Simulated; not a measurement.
# Ni2Y2In4, PBE: a self-consistent calculation at fixed positions

Program: an electronic-structure code (development build), plane waves with its own PAW datasets. The cell is strained, with displaced atoms. It was generated, and needn't be a real material.

## Input

Lengths are in Å, energies in eV and positions fractional. Keys for the starting density, mixing and convergence are left out.

```yaml
crystal:
  lattice:
    - [4.36626, 0.000782, -0.05788]
    - [2.182186, -5.367291, -0.11402]
    - [0.097915, -0.119211, -7.418462]
  atoms:
    - { symbol: Ni, position: [0.80562, 0.442247, 0.765217] }
    - { symbol: Ni, position: [0.183055, 0.591117, 0.222193] }
    - { symbol: "Y", position: [0.035899, 0.924012, 0.761349] }
    - { symbol: "Y", position: [0.93429, 0.106333, 0.209676] }
    - { symbol: In, position: [0.336288, 0.305695, 0.953016] }
    - { symbol: In, position: [0.648905, 0.719211, 0.45402] }
    - { symbol: In, position: [0.694876, 0.696238, 0.02337] }
    - { symbol: In, position: [0.322664, 0.301284, 0.581869] }
kpoints:
  mp_grid: { grid: [5, 4, 3], shift: [0.5, 0.0, 0.0] }
magnetization:
  spin_polarized: false
scf:
  occupations: { method: fermi_dirac }
  lower_state_search: "off"
hamiltonian:
  pseudopotentials: { kind: paw }
  xc: pbe
basis:
  ecutwfc: 420
```

## Result

- Free energy: -41770.4256 eV per cell, -5221.3032 eV per atom (its zero depends on the PAW datasets)
- Energy extrapolated to zero smearing: -41770.3594 eV per cell
- Valence electrons: 110
- k-points at the start of the run: 31
- Spin: not polarised

Electrons near each atom are the smooth valence density's integral over a sphere (radii in Å: Ni 1.38, Y 1.40, In 1.40). The spheres may overlap, only waves up to 11 Å⁻¹ are summed, and the values aren't ionic charges.

| Atom | Electrons |
|---|---|
| Ni 1 | 17.81 |
| Ni 2 | 17.58 |
| Y 3 | 8.85 |
| Y 4 | 8.81 |
| In 5 | 11.75 |
| In 6 | 11.45 |
| In 7 | 11.72 |
| In 8 | 11.56 |

Long-wave Fourier components of the smooth valence density, as its integral over the cell times exp(-iG·r), in electrons:

| h k l | d, Å | Re | Im |
|---|---|---|---|
| 0 0 1 | 7.414 | 9.06 | 4.60 |
| 0 1 0 | 5.366 | -27.8 | 2.14 |
| 0 1 1 | 4.414 | 13.9 | -2.93 |
| 0 1 -1 | 4.282 | -21.1 | 1.42 |
| 1 0 0 | 4.045 | 6.92 | 1.59 |
| 1 1 0 | 4.042 | -10.3 | 0.87 |
| 0 0 2 | 3.707 | -12.7 | -4.90 |
| 1 1 1 | 3.605 | 19.9 | -1.05 |
| 1 0 1 | 3.570 | -9.57 | -1.06 |
| 1 0 -1 | 3.532 | 18.5 | 2.19 |
| 1 1 -1 | 3.496 | -16.9 | 6.43 |
| 0 1 2 | 3.096 | 5.24 | 2.46 |
| 0 1 -2 | 3.005 | 10.9 | 0.96 |
| 1 1 2 | 2.783 | -17.1 | -2.32 |

This state isn't known to be the ground state.
